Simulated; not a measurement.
# Ag3Ca3Rb3, a composed functional: a self-consistent calculation at fixed positions

Program: an electronic-structure code (development build), plane waves with its own PAW datasets. The cell is a known structure type with other elements put in, at an estimated volume. It was generated, and needn't be a real material.

## Input

Lengths are in Å, energies in eV and positions fractional. Keys for the starting density, mixing and convergence are left out.

```yaml
crystal:
  lattice:
    - [8.059926, 0.0, 0.0]
    - [-4.029963, 6.980104, 0.0]
    - [0.0, 0.0, 4.77733]
  atoms:
    - { symbol: Ag, position: [0.2492, 0.0, 0.0] }
    - { symbol: Ag, position: [0.7508, 0.7508, 0.0] }
    - { symbol: Ag, position: [0.0, 0.2492, 0.0] }
    - { symbol: Ca, position: [0.5854, 0.0, 0.5] }
    - { symbol: Ca, position: [0.4146, 0.4146, 0.5] }
    - { symbol: Ca, position: [0.0, 0.5854, 0.5] }
    - { symbol: Rb, position: [0.3333, 0.6667, 0.0] }
    - { symbol: Rb, position: [0.6667, 0.3333, 0.0] }
    - { symbol: Rb, position: [0.0, 0.0, 0.5] }
kpoints:
  mp_grid: { grid: [3, 3, 4], shift: [0.0, 0.0, 0.5] }
magnetization:
  spin_polarized: false
scf:
  occupations: { method: fermi_dirac }
  lower_state_search: "off"
hamiltonian:
  pseudopotentials: { kind: paw }
  xc: { exchange: pbe, correlation: lda }
basis:
  ecutwfc: 420
```

## Result

- Free energy: -38370.0291 eV per cell, -4263.3366 eV per atom (its zero depends on the PAW datasets)
- Energy extrapolated to zero smearing: -38369.9168 eV per cell
- Valence electrons: 114
- k-points at the start of the run: 8
- Spin: not polarised

Electrons near each atom are the smooth valence density's integral over a sphere (radii in Å: Ag 1.40, Ca 1.40, Rb 1.40). The spheres may overlap, only waves up to 11 Å⁻¹ are summed, and the values aren't ionic charges.

| Atom | Electrons |
|---|---|
| Ag 1 | 18.06 |
| Ag 2 | 18.06 |
| Ag 3 | 18.06 |
| Ca 4 | 8.41 |
| Ca 5 | 8.41 |
| Ca 6 | 8.41 |
| Rb 7 | 7.61 |
| Rb 8 | 7.61 |
| Rb 9 | 7.60 |

Long-wave Fourier components of the smooth valence density, as its integral over the cell times exp(-iG·r), in electrons:

| h k l | d, Å | Re | Im |
|---|---|---|---|
| 0 1 0 | 6.980 | 11.5 | 0.00 |
| 1 0 0 | 6.980 | 11.5 | 0.00 |
| 1 -1 0 | 6.980 | 11.5 | 0.00 |
| 0 0 1 | 4.777 | 31.9 | 0.00 |
| 1 1 0 | 4.030 | -6.65 | -17.2 |
| 1 -2 0 | 4.030 | -6.64 | -17.2 |
| 2 -1 0 | 4.030 | -6.64 | 17.2 |
| 0 1 1 | 3.942 | 8.96 | 0.00 |
| 0 1 -1 | 3.942 | 8.96 | 0.00 |
| 1 0 1 | 3.942 | 8.96 | 0.00 |
| 1 0 -1 | 3.942 | 8.96 | 0.00 |
| 1 -1 1 | 3.942 | 8.95 | 0.00 |
| 1 -1 -1 | 3.942 | 8.95 | 0.00 |
| 0 2 0 | 3.490 | -2.00 | 0.00 |

This state isn't known to be the ground state.
